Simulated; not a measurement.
# Sr2Pd2Sn6, a composed functional: a self-consistent calculation at fixed positions

Program: an electronic-structure code (development build), plane waves with its own PAW datasets. The cell is disordered. It was generated, and needn't be a real material.

## Input

Lengths are in Å, energies in eV and positions fractional. Keys for the starting density, mixing and convergence are left out.

```yaml
crystal:
  lattice:
    - [6.134761, -1.405944, 0.843829]
    - [0.103512, 7.377805, -0.380542]
    - [0.432566, 1.341341, 5.904976]
  atoms:
    - { symbol: Sr, position: [0.210134, 0.503816, 0.918651] }
    - { symbol: Sr, position: [0.484737, 0.922005, 0.506774] }
    - { symbol: Pd, position: [0.985709, 0.150227, 0.327374] }
    - { symbol: Pd, position: [0.131992, 0.110198, 0.75125] }
    - { symbol: Sn, position: [0.593945, 0.841663, 0.007738] }
    - { symbol: Sn, position: [0.999447, 0.802949, 0.138785] }
    - { symbol: Sn, position: [0.952471, 0.751635, 0.622229] }
    - { symbol: Sn, position: [0.628815, 0.33919, 0.159291] }
    - { symbol: Sn, position: [0.747447, 0.250353, 0.724036] }
    - { symbol: Sn, position: [0.299078, 0.469934, 0.412586] }
kpoints:
  mp_grid: { grid: [3, 3, 3], shift: [0.0, 0.5, 0.5] }
magnetization:
  spin_polarized: false
scf:
  occupations: { method: fermi_dirac }
  lower_state_search: "off"
hamiltonian:
  pseudopotentials: { kind: paw }
  xc:
    exchange: { pbe: { weight: 1.0, kappa: 1.225, mu: 0.2613 } }
    correlation: pbe
basis:
  ecutwfc: 420
```

## Result

- Free energy: -57575.4632 eV per cell, -5757.5463 eV per atom (its zero depends on the PAW datasets)
- Energy extrapolated to zero smearing: -57575.3789 eV per cell
- Valence electrons: 140
- k-points at the start of the run: 14
- Spin: not polarised

Electrons near each atom are the smooth valence density's integral over a sphere (radii in Å: Sr 1.40, Pd 1.40, Sn 1.40). The spheres may overlap, only waves up to 11 Å⁻¹ are summed, and the values aren't ionic charges.

| Atom | Electrons |
|---|---|
| Sr 1 | 8.16 |
| Sr 2 | 8.13 |
| Pd 3 | 17.14 |
| Pd 4 | 17.19 |
| Sn 5 | 12.27 |
| Sn 6 | 12.25 |
| Sn 7 | 12.23 |
| Sn 8 | 12.20 |
| Sn 9 | 12.19 |
| Sn 10 | 12.26 |

Long-wave Fourier components of the smooth valence density, as its integral over the cell times exp(-iG·r), in electrons:

| h k l | d, Å | Re | Im |
|---|---|---|---|
| 0 1 0 | 7.054 | 13.6 | -10.5 |
| 1 0 0 | 6.086 | 22.4 | 0.59 |
| 0 0 1 | 5.868 | -3.00 | 0.09 |
| 1 -1 0 | 5.298 | 13.1 | 9.76 |
| 0 1 1 | 5.067 | -0.80 | 17.5 |
| 1 0 1 | 4.703 | -5.17 | 13.9 |
| 1 1 0 | 4.132 | 15.7 | 5.50 |
| 0 1 -1 | 4.106 | -2.68 | 0.78 |
| 1 -1 1 | 3.952 | 3.30 | -8.94 |
| 1 -1 -1 | 3.913 | -8.82 | -0.56 |
| 1 1 1 | 3.875 | 6.03 | -10.1 |
| 1 0 -1 | 3.867 | -12.6 | 4.36 |
| 0 2 0 | 3.527 | -18.1 | 5.02 |
| 1 -2 0 | 3.442 | -0.91 | 0.73 |

This state isn't known to be the ground state.
